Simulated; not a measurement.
# Se4In4, PBE: a self-consistent calculation at fixed positions

Program: an electronic-structure code (development build), plane waves with its own PAW datasets. The cell is a known structure type with other elements put in, at an estimated volume. It was generated, and needn't be a real material.

## Input

Lengths are in Å, energies in eV and positions fractional. Keys for the starting density, mixing and convergence are left out.

```yaml
crystal:
  lattice:
    - [1.989051, 3.445134, 0.0]
    - [-1.989051, 3.445134, 0.0]
    - [0.0, 0.0, 16.91889]
  atoms:
    - { symbol: Se, position: [0.6667, 0.6666, 0.15] }
    - { symbol: Se, position: [0.6666, 0.6667, 0.85] }
    - { symbol: In, position: [0.3333, 0.3334, 0.425] }
    - { symbol: In, position: [0.3334, 0.3333, 0.575] }
    - { symbol: In, position: [0.0, 0.0, 0.075] }
    - { symbol: In, position: [0.0, 0.0, 0.925] }
    - { symbol: Se, position: [0.0, 0.0, 0.35] }
    - { symbol: Se, position: [0.0, 0.0, 0.65] }
kpoints:
  mp_grid: { grid: [5, 5, 1], shift: [0.0, 0.0, 0.0] }
magnetization:
  spin_polarized: false
scf:
  occupations: { method: fermi_dirac }
  lower_state_search: "off"
hamiltonian:
  pseudopotentials: { kind: paw }
  xc: pbe
basis:
  ecutwfc: 420
```

## Result

- Free energy: -44271.1462 eV per cell, -5533.8933 eV per atom (its zero depends on the PAW datasets)
- Energy extrapolated to zero smearing: -44271.1455 eV per cell
- Valence electrons: 116
- k-points at the start of the run: 9
- Spin: not polarised

Electrons near each atom are the smooth valence density's integral over a sphere (radii in Å: Se 1.40, In 1.40). The spheres may overlap, only waves up to 11 Å⁻¹ are summed, and the values aren't ionic charges.

| Atom | Electrons |
|---|---|
| Se 1 | 15.02 |
| Se 2 | 15.02 |
| In 3 | 11.62 |
| In 4 | 11.62 |
| In 5 | 11.63 |
| In 6 | 11.63 |
| Se 7 | 15.02 |
| Se 8 | 15.02 |

Long-wave Fourier components of the smooth valence density, as its integral over the cell times exp(-iG·r), in electrons:

| h k l | d, Å | Re | Im |
|---|---|---|---|
| 0 0 2 | 8.459 | 9.25 | 0.00 |
| 0 0 4 | 4.230 | -53.5 | 0.00 |
| 0 1 0 | 3.445 | 20.3 | 5.94 |
| 1 0 0 | 3.445 | 20.3 | 5.94 |
| 1 1 0 | 3.445 | 20.3 | -5.94 |
| 0 1 1 | 3.376 | 1.52 | 24.9 |
| 0 1 -1 | 3.376 | 1.52 | 24.9 |
| 1 0 1 | 3.376 | 1.52 | 24.9 |
| 1 0 -1 | 3.376 | 1.52 | 24.9 |
| 1 1 1 | 3.376 | 1.52 | -24.9 |
| 1 1 -1 | 3.376 | 1.52 | -24.9 |
| 0 1 2 | 3.191 | 1.25 | -14.2 |
| 0 1 -2 | 3.191 | 1.26 | -14.2 |
| 1 0 2 | 3.191 | 1.26 | -14.2 |

This state isn't known to be the ground state.
